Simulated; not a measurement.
# SbFe2Na3O6, a composed functional: a self-consistent calculation at fixed positions

Program: an electronic-structure code (development build), plane waves with its own PAW datasets. The cell is strained, with displaced atoms. It was generated, and needn't be a real material.

## Input

Lengths are in Å, energies in eV and positions fractional. Keys for the starting density, mixing and convergence are left out.

```yaml
crystal:
  lattice:
    - [2.689616, 4.559706, 0.037625]
    - [2.6327, -4.526817, -0.040119]
    - [1.78204, -0.034315, -5.416631]
  atoms:
    - { symbol: Sb, position: [0.01875, 0.027232, 0.998161] }
    - { symbol: Fe, position: [0.670765, 0.357272, 0.967736] }
    - { symbol: Fe, position: [0.344751, 0.67655, 0.982458] }
    - { symbol: Na, position: [0.502059, 0.538253, 0.503089] }
    - { symbol: Na, position: [0.859944, 0.180354, 0.525988] }
    - { symbol: Na, position: [0.173304, 0.860569, 0.498498] }
    - { symbol: O, position: [0.604579, 0.952417, 0.21287] }
    - { symbol: O, position: [0.082229, 0.381969, 0.789569] }
    - { symbol: O, position: [0.343512, 0.037391, 0.78525] }
    - { symbol: O, position: [0.982562, 0.636881, 0.169105] }
    - { symbol: O, position: [0.762204, 0.74063, 0.786089] }
    - { symbol: O, position: [0.274856, 0.251198, 0.199691] }
kpoints:
  mp_grid: { grid: [4, 4, 4], shift: [0.5, 0.5, 0.5] }
magnetization:
  spin_polarized: false
scf:
  occupations: { method: cold, width: 0.0609 }
  lower_state_search: "off"
hamiltonian:
  pseudopotentials: { kind: paw }
  xc: { exchange: r2scan, correlation: pbe }
basis:
  ecutwfc: 500
```

## Result

- Free energy: -23348.4313 eV per cell, -1945.7026 eV per atom (its zero depends on the PAW datasets)
- Energy extrapolated to zero smearing: -23348.4313 eV per cell
- Valence electrons: 110
- k-points at the start of the run: 32
- Spin: not polarised

Electrons near each atom are the smooth valence density's integral over a sphere (radii in Å: Sb 1.40, Fe 1.40, Na 1.40, O 0.95). The spheres may overlap, only waves up to 11 Å⁻¹ are summed, and the values aren't ionic charges.

| Atom | Electrons |
|---|---|
| Sb 1 | 14.00 |
| Fe 2 | 15.86 |
| Fe 3 | 15.88 |
| Na 4 | 8.50 |
| Na 5 | 8.51 |
| Na 6 | 8.66 |
| O 7 | 5.68 |
| O 8 | 5.86 |
| O 9 | 5.82 |
| O 10 | 5.76 |
| O 11 | 5.79 |
| O 12 | 5.78 |

Long-wave Fourier components of the smooth valence density, as its integral over the cell times exp(-iG·r), in electrons:

| h k l | d, Å | Re | Im |
|---|---|---|---|
| 0 0 1 | 5.415 | 25.9 | 6.59 |
| 1 -1 0 | 4.543 | 1.56 | -0.04 |
| 1 0 0 | 4.449 | 0.18 | -4.61 |
| 0 1 0 | 4.385 | -0.13 | 1.22 |
| 1 0 1 | 4.002 | -3.37 | -0.02 |
| 0 1 1 | 3.999 | -3.00 | -3.04 |
| 1 -1 -1 | 3.510 | -2.60 | -2.98 |
| 1 -1 1 | 3.452 | -2.08 | -2.16 |
| 1 0 -1 | 3.060 | -0.42 | -1.45 |
| 0 1 -1 | 3.020 | -5.67 | 2.18 |
| 0 0 2 | 2.708 | 26.3 | 2.29 |
| 0 1 2 | 2.660 | -5.21 | -1.84 |
| 1 0 2 | 2.649 | -2.62 | -4.75 |
| 1 1 1 | 2.627 | 12.5 | 3.87 |

This state isn't known to be the ground state.
